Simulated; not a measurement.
# Dy2Li7, PBE +U: a self-consistent calculation at fixed positions

Program: an electronic-structure code (development build), plane waves with its own PAW datasets. The cell is a known structure type with other elements put in, at an estimated volume. It was generated, and needn't be a real material.

## Input

Lengths are in Å, energies in eV and positions fractional. Keys for the starting density, mixing and convergence are left out.

```yaml
crystal:
  lattice:
    - [4.65881916, 0.0, 0.0]
    - [-2.32941008, 4.03465978, 0.0]
    - [0.0, 0.0, 8.42235371]
  atoms:
    - { symbol: Dy, position: [0.3333, 0.6667, 0.25], spin: 5.0 }
    - { symbol: Dy, position: [0.6667, 0.3333, 0.75], spin: 5.0 }
    - { symbol: Li, position: [0.3333, 0.6667, 0.917] }
    - { symbol: Li, position: [0.6667, 0.3333, 0.083] }
    - { symbol: Li, position: [0.3333, 0.6667, 0.583] }
    - { symbol: Li, position: [0.6667, 0.3333, 0.417] }
    - { symbol: Li, position: [0.0, 0.0, 0.333] }
    - { symbol: Li, position: [0.0, 0.0, 0.667] }
    - { symbol: Li, position: [0.0, 0.0, 0.0] }
kpoints:
  mp_grid: { grid: [5, 5, 2], shift: [0.0, 0.0, 0.0] }
magnetization:
  spin_polarized: true
scf:
  occupations: { method: fermi_dirac }
hamiltonian:
  pseudopotentials: { kind: paw }
  xc: pbe
  hubbard:
    projectors: all-electron-ortho-atomic
    sites: [{ species: Dy, l: f, u_eff: 6.39 }]
basis:
  ecutwfc: 420
```

## Result

- Free energy: -22639.4852 eV per cell, -2515.4984 eV per atom (its zero depends on the PAW datasets)
- Energy extrapolated to zero smearing: -22639.3710 eV per cell
- Valence electrons: 61
- k-points at the start of the run: 26 (the crystal's symmetry wasn't imposed)
- Spin: collinear
- Total spin moment of the cell: about 12.4 μB

Electrons near each atom are the smooth valence density's integral over a sphere (radii in Å: Dy 1.40, Li 1.40). The spheres may overlap, only waves up to 11 Å⁻¹ are summed, and the values aren't ionic charges. The spin moments are the program's own, from other spheres that don't overlap.

| Atom | Electrons | Spin moment, μB |
|---|---|---|
| Dy 1 | 17.75 | 5.27 |
| Dy 2 | 17.75 | 5.27 |
| Li 3 | 2.83 | 0.08 |
| Li 4 | 2.83 | 0.08 |
| Li 5 | 2.84 | 0.07 |
| Li 6 | 2.84 | 0.07 |
| Li 7 | 2.83 | 0.10 |
| Li 8 | 2.83 | 0.10 |
| Li 9 | 2.73 | 0.06 |

Long-wave Fourier components of the smooth valence density, as its integral over the cell times exp(-iG·r), in electrons:

| h k l | d, Å | Re | Im |
|---|---|---|---|
| 0 0 2 | 4.211 | -25.8 | 0.00 |
| 0 1 0 | 4.035 | -12.6 | 0.00 |
| 1 -1 0 | 4.035 | -12.7 | 0.00 |
| 1 0 0 | 4.035 | -12.6 | 0.00 |
| 0 1 1 | 3.639 | 20.7 | 0.00 |
| 0 1 -1 | 3.639 | -20.7 | 0.00 |
| 1 -1 1 | 3.639 | 20.7 | 0.00 |
| 1 -1 -1 | 3.639 | -20.7 | 0.00 |
| 1 0 1 | 3.639 | -20.7 | 0.00 |
| 1 0 -1 | 3.639 | 20.7 | 0.00 |
| 0 1 2 | 2.913 | 10.4 | 0.00 |
| 0 1 -2 | 2.913 | 10.4 | 0.00 |
| 1 -1 2 | 2.913 | 10.4 | 0.00 |
| 1 -1 -2 | 2.913 | 10.4 | 0.00 |

This state isn't known to be the ground state. An open f shell has many self-consistent states, and a run often ends in a higher one.
